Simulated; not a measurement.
# Pd3Ca3Pb3Hg2Cl8AuSe2, PBE: a self-consistent calculation at fixed positions

Program: an electronic-structure code (development build), plane waves with its own PAW datasets. The cell is a stack of two films. It was generated, and needn't be a real material.

## Input

Lengths are in Å, energies in eV and positions fractional. Keys for the starting density, mixing and convergence are left out.

```yaml
crystal:
  lattice:
    - [9.225394, -0.00259, 0.003812]
    - [1.858023, 7.447666, -0.004575]
    - [0.00366, -0.006364, 8.843]
  atoms:
    - { symbol: Pd, position: [0.749074, 0.193361, 0.086734] }
    - { symbol: Pd, position: [0.411333, 0.859834, 0.086876] }
    - { symbol: Ca, position: [0.049721, 0.953904, 0.125408] }
    - { symbol: Ca, position: [0.404014, 0.203494, 0.187073] }
    - { symbol: Ca, position: [0.657542, 0.552654, 0.124553] }
    - { symbol: Pb, position: [0.012383, 0.332072, 0.184393] }
    - { symbol: Pb, position: [0.697188, 0.905284, 0.260251] }
    - { symbol: Pb, position: [0.276567, 0.585971, 0.183683] }
    - { symbol: Pd, position: [0.959085, 0.647217, 0.261154] }
    - { symbol: Hg, position: [0.137032, 0.108372, 0.900273] }
    - { symbol: Hg, position: [0.905078, 0.718011, 0.75272] }
    - { symbol: Cl, position: [0.199714, 0.797395, 0.781222] }
    - { symbol: Cl, position: [0.834983, 0.034762, 0.871836] }
    - { symbol: Cl, position: [0.309153, 0.541362, 0.47472] }
    - { symbol: Cl, position: [0.658312, 0.590034, 0.883282] }
    - { symbol: Cl, position: [0.609859, 0.85828, 0.621749] }
    - { symbol: Cl, position: [0.369789, 0.238875, 0.769543] }
    - { symbol: Au, position: [0.515764, 0.909308, 0.827173] }
    - { symbol: Se, position: [0.277216, 0.01781, 0.475843] }
    - { symbol: Se, position: [0.639427, 0.383621, 0.617615] }
    - { symbol: Cl, position: [0.945991, 0.982958, 0.461375] }
    - { symbol: Cl, position: [0.977789, 0.42197, 0.630065] }
kpoints:
  mp_grid: { grid: [2, 3, 2], shift: [0.5, 0.0, 0.0] }
magnetization:
  spin_polarized: false
scf:
  occupations: { method: fermi_dirac, width: 0.0125 }
  lower_state_search: "off"
hamiltonian:
  pseudopotentials: { kind: paw }
  xc: pbe
basis:
  ecutwfc: 420
```

## Result

- Free energy: -122439.4908 eV per cell, -5565.4314 eV per atom (its zero depends on the PAW datasets)
- Energy extrapolated to zero smearing: -122439.4836 eV per cell
- Valence electrons: 273
- k-points at the start of the run: 6
- Spin: not polarised

Electrons near each atom are the smooth valence density's integral over a sphere (radii in Å: Pd 1.40, Ca 1.40, Pb 1.40, Hg 1.40, Cl 1.28, Au 1.40, Se 1.40). The spheres may overlap, only waves up to 11 Å⁻¹ are summed, and the values aren't ionic charges.

| Atom | Electrons |
|---|---|
| Pd 1 | 17.32 |
| Pd 2 | 17.29 |
| Ca 3 | 8.61 |
| Ca 4 | 8.45 |
| Ca 5 | 8.88 |
| Pb 6 | 12.12 |
| Pb 7 | 11.99 |
| Pb 8 | 12.08 |
| Pd 9 | 17.31 |
| Hg 10 | 18.60 |
| Hg 11 | 18.42 |
| Cl 12 | 6.14 |
| Cl 13 | 6.26 |
| Cl 14 | 6.11 |
| Cl 15 | 6.36 |
| Cl 16 | 6.60 |
| Cl 17 | 6.08 |
| Au 18 | 18.17 |
| Se 19 | 14.58 |
| Se 20 | 14.51 |
| Cl 21 | 6.08 |
| Cl 22 | 6.10 |

Long-wave Fourier components of the smooth valence density, as its integral over the cell times exp(-iG·r), in electrons:

| h k l | d, Å | Re | Im |
|---|---|---|---|
| 1 0 0 | 8.952 | 4.79 | 6.38 |
| 0 0 1 | 8.843 | 40.6 | -10.1 |
| 0 1 0 | 7.448 | 33.2 | 20.1 |
| 1 1 0 | 6.558 | -17.3 | -21.3 |
| 1 0 1 | 6.295 | -9.96 | -7.43 |
| 1 0 -1 | 6.287 | 5.00 | 14.8 |
| 0 1 -1 | 5.701 | 24.2 | -14.4 |
| 0 1 1 | 5.693 | 17.1 | 10.2 |
| 1 1 -1 | 5.269 | -8.49 | -13.3 |
| 1 1 1 | 5.266 | 21.0 | -27.4 |
| 1 -1 0 | 5.146 | -9.85 | -16.0 |
| 2 0 0 | 4.476 | 2.92 | 4.00 |
| 1 -1 1 | 4.451 | 14.6 | 39.2 |
| 1 -1 -1 | 4.445 | -28.6 | 3.80 |

This state isn't known to be the ground state.
